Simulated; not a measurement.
# Mn2Ti2O6, PBE: a self-consistent calculation at fixed positions

Program: an electronic-structure code (development build), plane waves with its own PAW datasets. The cell is a crystal's, with a point defect. It was generated, and needn't be a real material.

## Input

Lengths are in Å, energies in eV and positions fractional. Keys for the starting density, mixing and convergence are left out.

```yaml
crystal:
  lattice:
    - [2.618737, 4.531352, 0.003747]
    - [-2.621641, 4.533029, 0.000682]
    - [0.003808, -3.019091, 4.844164]
  atoms:
    - { symbol: Mn, position: [0.357144, 0.369833, 0.096597] }
    - { symbol: Ti, position: [0.658941, 0.65758, 0.931001] }
    - { symbol: Ti, position: [0.155953, 0.147838, 0.43721] }
    - { symbol: Mn, position: [0.826217, 0.85877, 0.540966] }
    - { symbol: O, position: [0.593735, 0.93853, 0.749524] }
    - { symbol: O, position: [0.242646, 0.57346, 0.737267] }
    - { symbol: O, position: [0.977345, 0.192439, 0.728863] }
    - { symbol: O, position: [0.436964, 0.037506, 0.25203] }
    - { symbol: O, position: [0.777352, 0.452251, 0.256279] }
    - { symbol: O, position: [0.036439, 0.746613, 0.246754] }
kpoints:
  mp_grid: { grid: [4, 4, 4], shift: [0.5, 0.5, 0.0] }
magnetization:
  spin_polarized: false
scf:
  occupations: { method: fermi_dirac }
  lower_state_search: "off"
hamiltonian:
  pseudopotentials: { kind: paw }
  xc: pbe
basis:
  ecutwfc: 420
```

## Result

- Free energy: -16205.6430 eV per cell, -1620.5643 eV per atom (its zero depends on the PAW datasets)
- Energy extrapolated to zero smearing: -16205.4359 eV per cell
- Valence electrons: 90
- k-points at the start of the run: 32
- Spin: not polarised

Electrons near each atom are the smooth valence density's integral over a sphere (radii in Å: Mn 1.40, Ti 1.40, O 0.95). The spheres may overlap, only waves up to 11 Å⁻¹ are summed, and the values aren't ionic charges.

| Atom | Electrons |
|---|---|
| Mn 1 | 14.33 |
| Ti 2 | 10.98 |
| Ti 3 | 11.20 |
| Mn 4 | 15.19 |
| O 5 | 5.68 |
| O 6 | 5.59 |
| O 7 | 5.62 |
| O 8 | 5.69 |
| O 9 | 5.65 |
| O 10 | 5.67 |

Long-wave Fourier components of the smooth valence density, as its integral over the cell times exp(-iG·r), in electrons:

| h k l | d, Å | Re | Im |
|---|---|---|---|
| 0 0 1 | 4.846 | -3.31 | -3.69 |
| 1 0 0 | 4.332 | 0.43 | 1.72 |
| 0 1 0 | 4.331 | 1.77 | 2.74 |
| 1 1 -1 | 4.326 | 0.22 | -2.31 |
| 0 1 -1 | 3.850 | -12.5 | -7.02 |
| 1 1 0 | 3.848 | -16.3 | 7.00 |
| 1 0 -1 | 3.845 | -10.1 | -6.22 |
| 1 0 1 | 2.838 | -25.3 | -2.80 |
| 0 1 1 | 2.836 | -26.8 | 1.44 |
| 1 1 -2 | 2.834 | -27.3 | 3.74 |
| 1 -1 0 | 2.620 | 22.1 | 3.25 |
| 1 2 -1 | 2.618 | 21.0 | -2.02 |
| 2 1 -1 | 2.617 | 17.2 | 0.62 |
| 0 1 -2 | 2.449 | 5.28 | -0.84 |

This state isn't known to be the ground state.
